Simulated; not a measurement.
# Sn3SiAu4Y4, LDA with spin-orbit coupling: a self-consistent calculation at fixed positions

Program: an electronic-structure code (development build), plane waves with its own PAW datasets. The cell is a crystal's, with a point defect. It was generated, and needn't be a real material.

## Input

Lengths are in Å, energies in eV and positions fractional. Keys for the starting density, mixing and convergence are left out.

```yaml
crystal:
  lattice:
    - [7.341691, -0.021195, -0.062319]
    - [-0.013464, 4.56347, -0.026855]
    - [-0.068083, -0.046186, 7.780174]
  atoms:
    - { symbol: Sn, position: [0.336902, 0.220927, 0.400078] }
    - { symbol: Sn, position: [0.17385, 0.748504, 0.935017] }
    - { symbol: Sn, position: [0.819771, 0.169713, 0.094258] }
    - { symbol: Si, position: [0.66839, 0.742863, 0.596121] }
    - { symbol: Au, position: [0.193098, 0.281079, 0.102412] }
    - { symbol: Au, position: [0.33176, 0.720689, 0.61382] }
    - { symbol: Au, position: [0.70759, 0.222584, 0.410227] }
    - { symbol: Au, position: [0.794882, 0.756341, 0.901674] }
    - { symbol: "Y", position: [0.976906, 0.241452, 0.713887] }
    - { symbol: "Y", position: [0.498633, 0.752269, 0.201566] }
    - { symbol: "Y", position: [0.48169, 0.220992, 0.813662] }
    - { symbol: "Y", position: [0.975598, 0.760882, 0.294276] }
kpoints:
  mp_grid: { grid: [3, 4, 3], shift: [0.5, 0.0, 0.0] }
magnetization:
  noncollinear: true
  spin_orbit: true
scf:
  occupations: { method: methfessel_paxton, width: 0.0139 }
hamiltonian:
  pseudopotentials: { kind: paw_fr }
  xc: lda
basis:
  ecutwfc: 420
```

## Result

- Free energy: -84850.4067 eV per cell, -7070.8672 eV per atom (its zero depends on the PAW datasets)
- Energy extrapolated to zero smearing: -84850.4066 eV per cell
- Valence electrons: 166
- k-points at the start of the run: 19
- Spin: spinor wavefunctions, with every site's spin moment under 0.01 μB

Electrons near each atom are the smooth valence density's integral over a sphere (radii in Å: Sn 1.40, Si 1.40, Au 1.40, Y 1.40). The spheres may overlap, only waves up to 11 Å⁻¹ are summed, and the values aren't ionic charges.

| Atom | Electrons |
|---|---|
| Sn 1 | 12.54 |
| Sn 2 | 12.59 |
| Sn 3 | 12.74 |
| Si 4 | 3.34 |
| Au 5 | 18.17 |
| Au 6 | 18.01 |
| Au 7 | 18.04 |
| Au 8 | 18.15 |
| Y 9 | 8.84 |
| Y 10 | 8.93 |
| Y 11 | 8.88 |
| Y 12 | 8.94 |

Long-wave Fourier components of the smooth valence density, as its integral over the cell times exp(-iG·r), in electrons:

| h k l | d, Å | Re | Im |
|---|---|---|---|
| 0 0 1 | 7.779 | 11.3 | -6.08 |
| 1 0 0 | 7.341 | 0.63 | -4.02 |
| 1 0 -1 | 5.386 | 19.7 | 3.45 |
| 1 0 1 | 5.293 | 25.9 | 1.13 |
| 0 1 0 | 4.563 | 6.87 | -6.55 |
| 0 1 -1 | 3.957 | 24.1 | 13.1 |
| 0 1 1 | 3.916 | -22.1 | 5.14 |
| 0 0 2 | 3.889 | 8.66 | 5.86 |
| 1 -1 0 | 3.886 | -4.52 | 9.74 |
| 1 1 0 | 3.865 | 5.32 | 11.2 |
| 2 0 0 | 3.670 | -32.6 | 15.1 |
| 1 1 -1 | 3.488 | -21.4 | -2.03 |
| 1 -1 1 | 3.478 | 20.3 | -0.45 |
| 1 -1 -1 | 3.475 | 17.5 | 8.59 |

This state isn't known to be the ground state.
